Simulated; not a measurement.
# Rh4Mo4, PBE: a self-consistent calculation at fixed positions

Program: an electronic-structure code (development build), plane waves with its own PAW datasets. The cell is disordered. It was generated, and needn't be a real material.

## Input

Lengths are in Å, energies in eV and positions fractional. Keys for the starting density, mixing and convergence are left out.

```yaml
crystal:
  lattice:
    - [4.351908, 0.486264, -0.424555]
    - [-0.95187, 5.198453, 0.773792]
    - [0.081974, -0.51911, 5.092776]
  atoms:
    - { symbol: Rh, position: [0.355174, 0.088309, 0.826106] }
    - { symbol: Rh, position: [0.92117, 0.332008, 0.680501] }
    - { symbol: Rh, position: [0.115057, 0.100589, 0.260042] }
    - { symbol: Rh, position: [0.622187, 0.015982, 0.421544] }
    - { symbol: Mo, position: [0.184261, 0.732913, 0.556658] }
    - { symbol: Mo, position: [0.515339, 0.513759, 0.904649] }
    - { symbol: Mo, position: [0.843138, 0.906183, 0.870015] }
    - { symbol: Mo, position: [0.041425, 0.534531, 0.129804] }
kpoints:
  mp_grid: { grid: [4, 4, 4], shift: [0.5, 0.0, 0.0] }
magnetization:
  spin_polarized: false
scf:
  occupations: { method: fermi_dirac }
  lower_state_search: "off"
hamiltonian:
  pseudopotentials: { kind: paw }
  xc: pbe
basis:
  ecutwfc: 420
```

## Result

- Free energy: -45427.3549 eV per cell, -5678.4194 eV per atom (its zero depends on the PAW datasets)
- Energy extrapolated to zero smearing: -45427.2282 eV per cell
- Valence electrons: 124
- k-points at the start of the run: 32
- Spin: not polarised

Electrons near each atom are the smooth valence density's integral over a sphere (radii in Å: Rh 1.40, Mo 1.40). The spheres may overlap, only waves up to 11 Å⁻¹ are summed, and the values aren't ionic charges.

| Atom | Electrons |
|---|---|
| Rh 1 | 17.10 |
| Rh 2 | 16.92 |
| Rh 3 | 16.92 |
| Rh 4 | 16.80 |
| Mo 5 | 13.35 |
| Mo 6 | 13.31 |
| Mo 7 | 13.53 |
| Mo 8 | 13.22 |

Long-wave Fourier components of the smooth valence density, as its integral over the cell times exp(-iG·r), in electrons:

| h k l | d, Å | Re | Im |
|---|---|---|---|
| 0 1 0 | 5.320 | 17.1 | -9.16 |
| 0 0 1 | 5.095 | 1.11 | 14.9 |
| 1 0 0 | 4.367 | 13.6 | -6.29 |
| 0 1 1 | 3.746 | -10.2 | -5.29 |
| 0 1 -1 | 3.616 | -13.2 | 5.30 |
| 1 -1 0 | 3.515 | -9.12 | 1.79 |
| 1 0 -1 | 3.471 | 3.30 | 6.48 |
| 1 1 0 | 3.252 | -7.83 | -2.93 |
| 1 0 1 | 3.180 | -6.96 | -9.47 |
| 1 -1 -1 | 3.030 | 17.7 | -5.48 |
| 1 1 -1 | 2.797 | -5.81 | -3.89 |
| 1 -1 1 | 2.773 | 26.1 | -11.4 |
| 1 1 1 | 2.688 | -0.31 | 2.11 |
| 0 2 0 | 2.660 | 20.3 | -10.6 |

This state isn't known to be the ground state.
